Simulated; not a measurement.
# Sr4LuSi4, PBE: a self-consistent calculation at fixed positions

Program: an electronic-structure code (development build), plane waves with its own PAW datasets. The cell is a known structure type with other elements put in, at an estimated volume. It was generated, and needn't be a real material.

## Input

Lengths are in Å, energies in eV and positions fractional. Keys for the starting density, mixing and convergence are left out.

```yaml
crystal:
  lattice:
    - [0.0, 4.117391, 0.0]
    - [5.322424, -2.058696, 0.0]
    - [-2.086487, 2.058696, -8.933338]
  atoms:
    - { symbol: Sr, position: [0.10824, 0.83548, 0.619] }
    - { symbol: Sr, position: [0.89176, 0.16452, 0.381] }
    - { symbol: Sr, position: [0.75394, 0.34985, 0.84197] }
    - { symbol: Sr, position: [0.24606, 0.65015, 0.15803] }
    - { symbol: Lu, position: [0.0, 0.0, 0.0] }
    - { symbol: Si, position: [0.384, 0.3815, 0.6135] }
    - { symbol: Si, position: [0.616, 0.6185, 0.3865] }
    - { symbol: Si, position: [0.4622, 0.7747, 0.8503] }
    - { symbol: Si, position: [0.5378, 0.2253, 0.1497] }
kpoints:
  mp_grid: { grid: [5, 4, 2], shift: [0.0, 0.5, 0.0] }
magnetization:
  spin_polarized: false
scf:
  occupations: { method: fermi_dirac }
  lower_state_search: "off"
hamiltonian:
  pseudopotentials: { kind: paw }
  xc: pbe
basis:
  ecutwfc: 420
```

## Result

- Free energy: -31452.6319 eV per cell, -3494.7369 eV per atom (its zero depends on the PAW datasets)
- Energy extrapolated to zero smearing: -31452.5446 eV per cell
- Valence electrons: 81
- k-points at the start of the run: 20
- Spin: not polarised

Electrons near each atom are the smooth valence density's integral over a sphere (radii in Å: Sr 1.40, Lu 1.40, Si 1.40). The spheres may overlap, only waves up to 11 Å⁻¹ are summed, and the values aren't ionic charges.

| Atom | Electrons |
|---|---|
| Sr 1 | 8.25 |
| Sr 2 | 8.25 |
| Sr 3 | 8.27 |
| Sr 4 | 8.27 |
| Lu 5 | 23.27 |
| Si 6 | 3.35 |
| Si 7 | 3.35 |
| Si 8 | 3.58 |
| Si 9 | 3.58 |

Long-wave Fourier components of the smooth valence density, as its integral over the cell times exp(-iG·r), in electrons:

| h k l | d, Å | Re | Im |
|---|---|---|---|
| 0 0 1 | 8.933 | 19.2 | 0.00 |
| 0 1 0 | 5.183 | 17.3 | 0.00 |
| 0 1 -1 | 5.004 | 15.4 | 0.00 |
| 0 0 2 | 4.467 | 15.4 | 0.00 |
| 0 1 1 | 4.097 | 13.6 | 0.00 |
| 0 1 -2 | 3.843 | 9.52 | 0.00 |
| 1 -1 1 | 3.808 | 22.5 | 0.00 |
| 1 0 0 | 3.808 | 22.5 | 0.00 |
| 1 0 1 | 3.679 | 9.97 | 0.00 |
| 1 -1 0 | 3.679 | 9.97 | 0.00 |
| 1 0 -1 | 3.350 | 14.7 | 0.00 |
| 1 -1 2 | 3.350 | 14.7 | 0.00 |
| 1 0 2 | 3.103 | 2.35 | 0.00 |
| 1 -1 -1 | 3.103 | 2.35 | 0.00 |

This state isn't known to be the ground state.
